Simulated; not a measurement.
# InAlPt4, PBE: a self-consistent calculation at fixed positions

Program: an electronic-structure code (development build), plane waves with its own PAW datasets. The cell is a crystal's, with a point defect. It was generated, and needn't be a real material.

## Input

Lengths are in Å, energies in eV and positions fractional. Keys for the starting density, mixing and convergence are left out.

```yaml
crystal:
  lattice:
    - [0.12113, 3.886563, 3.974031]
    - [4.006086, 0.039476, 4.055686]
    - [3.920829, 3.882959, 0.124734]
  atoms:
    - { symbol: In, position: [0.026839, 0.927881, 0.972902] }
    - { symbol: Al, position: [0.272553, 0.199476, 0.294513] }
    - { symbol: Pt, position: [0.660541, 0.631821, 0.582259] }
    - { symbol: Pt, position: [0.085057, 0.603536, 0.651135] }
    - { symbol: Pt, position: [0.609975, 0.646606, 0.11263] }
    - { symbol: Pt, position: [0.585188, 0.129521, 0.606366] }
kpoints:
  mp_grid: { grid: [4, 4, 4], shift: [0.5, 0.0, 0.5] }
magnetization:
  spin_polarized: false
scf:
  occupations: { method: fermi_dirac }
  lower_state_search: "off"
hamiltonian:
  pseudopotentials: { kind: paw }
  xc: pbe
basis:
  ecutwfc: 420
```

## Result

- Free energy: -56227.6000 eV per cell, -9371.2667 eV per atom (its zero depends on the PAW datasets)
- Energy extrapolated to zero smearing: -56227.5116 eV per cell
- Valence electrons: 88
- k-points at the start of the run: 32
- Spin: not polarised

Electrons near each atom are the smooth valence density's integral over a sphere (radii in Å: In 1.40, Al 1.40, Pt 1.40). The spheres may overlap, only waves up to 11 Å⁻¹ are summed, and the values aren't ionic charges.

| Atom | Electrons |
|---|---|
| In 1 | 11.30 |
| Al 2 | 1.64 |
| Pt 3 | 16.96 |
| Pt 4 | 17.02 |
| Pt 5 | 16.95 |
| Pt 6 | 16.90 |

Long-wave Fourier components of the smooth valence density, as its integral over the cell times exp(-iG·r), in electrons:

| h k l | d, Å | Re | Im |
|---|---|---|---|
| 1 1 1 | 4.619 | -4.42 | -19.7 |
| 0 1 0 | 4.557 | -10.5 | 23.2 |
| 1 0 0 | 4.434 | -8.94 | 18.0 |
| 0 0 1 | 4.429 | -11.6 | 18.4 |
| 1 1 0 | 3.948 | -4.21 | 1.56 |
| 0 1 1 | 3.899 | 8.55 | 5.55 |
| 1 0 1 | 3.865 | 10.1 | 1.09 |
| 1 2 1 | 2.850 | 4.42 | 5.52 |
| 2 1 1 | 2.777 | 6.39 | 6.40 |
| 1 1 2 | 2.757 | 5.10 | 5.09 |
| 0 1 -1 | 2.747 | 6.12 | 5.52 |
| 1 -1 0 | 2.733 | 5.70 | -7.53 |
| 1 0 -1 | 2.704 | 6.11 | -9.64 |
| 2 2 1 | 2.418 | 19.4 | -0.69 |

This state isn't known to be the ground state.
